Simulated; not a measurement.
# N4B2Li6, a composed functional: a self-consistent calculation at fixed positions

Program: an electronic-structure code (development build), plane waves with its own PAW datasets. The cell is disordered. It was generated, and needn't be a real material.

## Input

Lengths are in Å, energies in eV and positions fractional. Keys for the starting density, mixing and convergence are left out.

```yaml
crystal:
  lattice:
    - [4.995469, -0.956617, -1.11107]
    - [-0.097919, 4.274019, 0.136785]
    - [-0.440595, -0.4723, 5.721608]
  atoms:
    - { symbol: "N", position: [0.317598, 0.666216, 0.937723] }
    - { symbol: "N", position: [0.740778, 0.27767, 0.858722] }
    - { symbol: "N", position: [0.397752, 0.766032, 0.242049] }
    - { symbol: "N", position: [0.728582, 0.878137, 0.741576] }
    - { symbol: B, position: [0.194797, 0.936564, 0.393375] }
    - { symbol: B, position: [0.703378, 0.621047, 0.26835] }
    - { symbol: Li, position: [0.998441, 0.65588, 0.62214] }
    - { symbol: Li, position: [0.970929, 0.73005, 0.035338] }
    - { symbol: Li, position: [0.920217, 0.233372, 0.223502] }
    - { symbol: Li, position: [0.313768, 0.301585, 0.688002] }
    - { symbol: Li, position: [0.629563, 0.17134, 0.48349] }
    - { symbol: Li, position: [0.329755, 0.234097, 0.100902] }
kpoints:
  mp_grid: { grid: [4, 4, 3], shift: [0.5, 0.5, 0.5] }
magnetization:
  spin_polarized: false
scf:
  occupations: { method: fermi_dirac }
  lower_state_search: "off"
hamiltonian:
  pseudopotentials: { kind: paw }
  xc: { exchange: r2scan, correlation: pbe }
basis:
  ecutwfc: 500
```

## Result

- Free energy: -3074.2226 eV per cell, -256.1852 eV per atom (its zero depends on the PAW datasets)
- Energy extrapolated to zero smearing: -3074.1534 eV per cell
- Valence electrons: 44
- k-points at the start of the run: 24
- Spin: not polarised

Electrons near each atom are the smooth valence density's integral over a sphere (radii in Å: N 1.02, B 1.15, Li 1.40). The spheres may overlap, only waves up to 11 Å⁻¹ are summed, and the values aren't ionic charges.

| Atom | Electrons |
|---|---|
| N 1 | 4.63 |
| N 2 | 4.53 |
| N 3 | 4.78 |
| N 4 | 4.47 |
| B 5 | 2.61 |
| B 6 | 2.45 |
| Li 7 | 3.24 |
| Li 8 | 3.66 |
| Li 9 | 3.14 |
| Li 10 | 3.04 |
| Li 11 | 3.49 |
| Li 12 | 3.09 |

Long-wave Fourier components of the smooth valence density, as its integral over the cell times exp(-iG·r), in electrons:

| h k l | d, Å | Re | Im |
|---|---|---|---|
| 0 0 1 | 5.508 | 4.47 | 0.83 |
| 1 0 0 | 4.872 | -2.89 | 1.26 |
| 1 0 -1 | 4.317 | 5.15 | -2.78 |
| 0 1 0 | 4.153 | 0.28 | 4.05 |
| 1 -1 0 | 3.606 | -4.91 | 1.47 |
| 0 1 -1 | 3.512 | -5.15 | 1.86 |
| 1 0 1 | 3.219 | -4.87 | -0.83 |
| 1 -1 -1 | 3.190 | -0.81 | 1.96 |
| 0 1 1 | 3.150 | -1.81 | 0.90 |
| 1 -1 1 | 2.869 | -1.45 | 3.20 |
| 1 1 0 | 2.848 | 2.82 | 2.71 |
| 1 1 -1 | 2.829 | 12.1 | 1.90 |
| 1 0 -2 | 2.762 | 3.96 | -1.22 |
| 0 0 2 | 2.754 | -4.32 | 0.56 |

This state isn't known to be the ground state.
